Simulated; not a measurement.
# Hg4Ca2, a composed functional: a self-consistent calculation at fixed positions

Program: an electronic-structure code (development build), plane waves with its own PAW datasets. The cell is a known structure type with other elements put in, at an estimated volume. It was generated, and needn't be a real material.

## Input

Lengths are in Å, energies in eV and positions fractional. Keys for the starting density, mixing and convergence are left out.

```yaml
crystal:
  lattice:
    - [0.0, 4.899545, 0.0]
    - [3.845573, -2.449773, 4.163664]
    - [3.845573, 2.449773, -4.163664]
  atoms:
    - { symbol: Hg, position: [0.337, 0.277, 0.103] }
    - { symbol: Hg, position: [0.337, 0.897, 0.723] }
    - { symbol: Hg, position: [0.663, 0.103, 0.277] }
    - { symbol: Hg, position: [0.663, 0.723, 0.897] }
    - { symbol: Ca, position: [0.953, 0.703, 0.297] }
    - { symbol: Ca, position: [0.047, 0.297, 0.703] }
kpoints:
  mp_grid: { grid: [4, 3, 3], shift: [0.5, 0.0, 0.0] }
magnetization:
  spin_polarized: false
scf:
  occupations: { method: fermi_dirac, width: 0.0432 }
  lower_state_search: "off"
hamiltonian:
  pseudopotentials: { kind: paw }
  xc: { exchange: b88, correlation: lyp }
basis:
  ecutwfc: 420
```

## Result

- Free energy: -59011.1474 eV per cell, -9835.1912 eV per atom (its zero depends on the PAW datasets)
- Energy extrapolated to zero smearing: -59011.1377 eV per cell
- Valence electrons: 100
- k-points at the start of the run: 12
- Spin: not polarised

Electrons near each atom are the smooth valence density's integral over a sphere (radii in Å: Hg 1.40, Ca 1.40). The spheres may overlap, only waves up to 11 Å⁻¹ are summed, and the values aren't ionic charges.

| Atom | Electrons |
|---|---|
| Hg 1 | 18.68 |
| Hg 2 | 18.68 |
| Hg 3 | 18.68 |
| Hg 4 | 18.68 |
| Ca 5 | 8.35 |
| Ca 6 | 8.35 |

Long-wave Fourier components of the smooth valence density, as the integral over the cell of the density times exp(-iG·r), in electrons:

| h k l | d, Å | Re | Im |
|---|---|---|---|
| 0 0 1 | 5.650 | 17.1 | 0.00 |
| 0 1 0 | 5.650 | 17.1 | 0.00 |
| 1 0 0 | 4.223 | -19.0 | 0.00 |
| 1 -1 1 | 4.223 | 19.0 | 0.00 |
| 0 1 -1 | 4.164 | 16.8 | 0.00 |
| 0 1 1 | 3.846 | -30.1 | 0.00 |
| 1 -2 1 | 2.933 | 22.1 | 0.00 |
| 1 0 -1 | 2.933 | -22.1 | 0.00 |
| 1 1 0 | 2.933 | -22.1 | 0.00 |
| 1 -1 2 | 2.933 | 22.1 | 0.00 |
| 1 0 2 | 2.843 | -28.2 | 0.00 |
| 1 1 1 | 2.843 | 28.2 | 0.00 |
| 1 -2 0 | 2.843 | -28.2 | 0.00 |
| 1 -1 -1 | 2.843 | 28.2 | 0.00 |

This state isn't known to be the ground state.
